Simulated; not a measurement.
# In2Ge4Nd4, r2SCAN: a self-consistent calculation at fixed positions

Program: an electronic-structure code (development build), plane waves with its own PAW datasets. The cell is a known structure type with other elements put in, at an estimated volume. It was generated, and needn't be a real material.

## Input

Lengths are in Å, energies in eV and positions fractional. Keys for the starting density, mixing and convergence are left out.

```yaml
crystal:
  lattice:
    - [7.49259001, 0.0, 0.0]
    - [0.0, 7.49259001, 0.0]
    - [0.0, 0.0, 4.32415576]
  atoms:
    - { symbol: In, position: [0.0, 0.0, 0.0] }
    - { symbol: In, position: [0.5, 0.5, 0.0] }
    - { symbol: Ge, position: [0.38147, 0.88147, 0.0] }
    - { symbol: Ge, position: [0.11853, 0.38147, 0.0] }
    - { symbol: Ge, position: [0.61853, 0.11853, 0.0] }
    - { symbol: Ge, position: [0.88147, 0.61853, 0.0] }
    - { symbol: Nd, position: [0.17917, 0.67917, 0.5] }
    - { symbol: Nd, position: [0.32083, 0.17917, 0.5] }
    - { symbol: Nd, position: [0.82083, 0.32083, 0.5] }
    - { symbol: Nd, position: [0.67917, 0.82083, 0.5] }
kpoints:
  mp_grid: { grid: [3, 3, 4], shift: [0.0, 0.0, 0.0] }
magnetization:
  spin_polarized: false
scf:
  occupations: { method: fermi_dirac, width: 0.0118 }
hamiltonian:
  pseudopotentials: { kind: paw }
  xc: r2scan
basis:
  ecutwfc: 500
```

## Result

- Free energy: -57812.1660 eV per cell, -5781.2166 eV per atom (its zero depends on the PAW datasets)
- Energy extrapolated to zero smearing: -57812.1430 eV per cell
- Valence electrons: 138
- k-points at the start of the run: 19 (the crystal's symmetry wasn't imposed)
- Spin: not polarised

Electrons near each atom are the smooth valence density's integral over a sphere (radii in Å: In 1.40, Ge 1.40, Nd 1.40). The spheres may overlap, only waves up to 11 Å⁻¹ are summed, and the values aren't ionic charges.

| Atom | Electrons |
|---|---|
| In 1 | 11.44 |
| In 2 | 11.44 |
| Ge 3 | 13.08 |
| Ge 4 | 13.08 |
| Ge 5 | 13.08 |
| Ge 6 | 13.08 |
| Nd 7 | 11.54 |
| Nd 8 | 11.54 |
| Nd 9 | 11.54 |
| Nd 10 | 11.54 |

Long-wave Fourier components of the smooth valence density, as its integral over the cell times exp(-iG·r), in electrons:

| h k l | d, Å | Re | Im |
|---|---|---|---|
| 1 1 0 | 5.298 | -13.0 | 0.00 |
| 1 -1 0 | 5.298 | -13.0 | 0.00 |
| 0 0 1 | 4.324 | 28.1 | 0.00 |
| 0 2 0 | 3.746 | 0.63 | 0.00 |
| 2 0 0 | 3.746 | 0.63 | 0.00 |
| 1 2 0 | 3.351 | 7.25 | 0.00 |
| 1 -2 0 | 3.351 | -7.25 | 0.00 |
| 2 1 0 | 3.351 | -7.25 | 0.00 |
| 2 -1 0 | 3.351 | 7.25 | 0.00 |
| 1 1 1 | 3.350 | -0.23 | 0.00 |
| 1 1 -1 | 3.350 | -0.23 | 0.00 |
| 1 -1 1 | 3.350 | -0.23 | 0.00 |
| 1 -1 -1 | 3.350 | -0.23 | 0.00 |
| 0 2 1 | 2.832 | 32.4 | 0.00 |

This state isn't known to be the ground state.
